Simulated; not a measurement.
# BaMg2Sc2Si2, r2SCAN0: a self-consistent calculation at fixed positions

Program: an electronic-structure code (development build), plane waves with its own PAW datasets. The cell is a known structure type with other elements put in, then strained and with its atoms displaced. It was generated, and needn't be a real material.

## Input

Lengths are in Å, energies in eV and positions fractional. Keys for the starting density, mixing and convergence are left out.

```yaml
crystal:
  lattice:
    - [2.511289, 4.160977, -0.040395]
    - [-2.386395, 4.088869, 0.000995]
    - [-2.506538, 1.295767, 8.851262]
  atoms:
    - { symbol: Ba, position: [0.014694, 0.957308, 0.995931] }
    - { symbol: Mg, position: [0.864872, 0.281247, 0.577417] }
    - { symbol: Mg, position: [0.152704, 0.706975, 0.434875] }
    - { symbol: Sc, position: [0.410434, 0.137844, 0.294443] }
    - { symbol: Sc, position: [0.555172, 0.876078, 0.709728] }
    - { symbol: Si, position: [0.800602, 0.491058, 0.291019] }
    - { symbol: Si, position: [0.249112, 0.534922, 0.724929] }
kpoints:
  mp_grid: { grid: [3, 3, 1], shift: [0, 0, 0] }
magnetization:
  spin_polarized: false
scf:
  occupations: { method: fermi_dirac }
hamiltonian:
  pseudopotentials: { kind: paw }
  xc: r2scan0
basis:
  ecutwfc: 500
```

## Result

The hybrid ran on the mesh above. Its free energy and density were then corrected to a 4×5×2 mesh, by adding the change that an r2SCAN run showed between the two meshes.

- Free energy: -15375.1446 eV per cell, -2196.4492 eV per atom (its zero depends on the PAW datasets)
- Valence electrons: 60
- k-points at the start of the run: 5
- Spin: not polarised

Electrons near each atom are the smooth valence density's integral over a sphere (radii in Å: Ba 1.40, Mg 1.40, Sc 1.40, Si 1.40). The spheres may overlap, only waves up to 11 Å⁻¹ are summed, and the values aren't ionic charges.

| Atom | Electrons |
|---|---|
| Ba 1 | 7.35 |
| Mg 2 | 9.01 |
| Mg 3 | 9.01 |
| Sc 4 | 9.41 |
| Sc 5 | 9.40 |
| Si 6 | 3.29 |
| Si 7 | 3.28 |

Long-wave Fourier components of the smooth valence density, as its integral over the cell times exp(-iG·r), in electrons:

| h k l | d, Å | Re | Im |
|---|---|---|---|
| 0 0 1 | 8.836 | -15.2 | 1.03 |
| 0 0 2 | 4.418 | -2.12 | 0.36 |
| 1 0 0 | 4.199 | 2.03 | -2.71 |
| 0 1 1 | 4.112 | 1.74 | 2.28 |
| 1 0 -1 | 4.084 | 7.77 | 1.24 |
| 1 1 0 | 4.080 | 0.52 | -0.23 |
| 0 1 0 | 3.954 | 7.65 | 1.13 |
| 1 1 1 | 3.927 | 6.68 | 2.85 |
| 1 0 1 | 3.555 | -8.58 | 0.06 |
| 0 1 2 | 3.537 | -9.26 | 1.51 |
| 1 1 -1 | 3.516 | -7.40 | -0.46 |
| 1 0 -2 | 3.356 | 8.65 | 0.34 |
| 0 1 -1 | 3.255 | 8.43 | 0.50 |
| 1 1 2 | 3.240 | 9.70 | 1.11 |

This state isn't known to be the ground state.
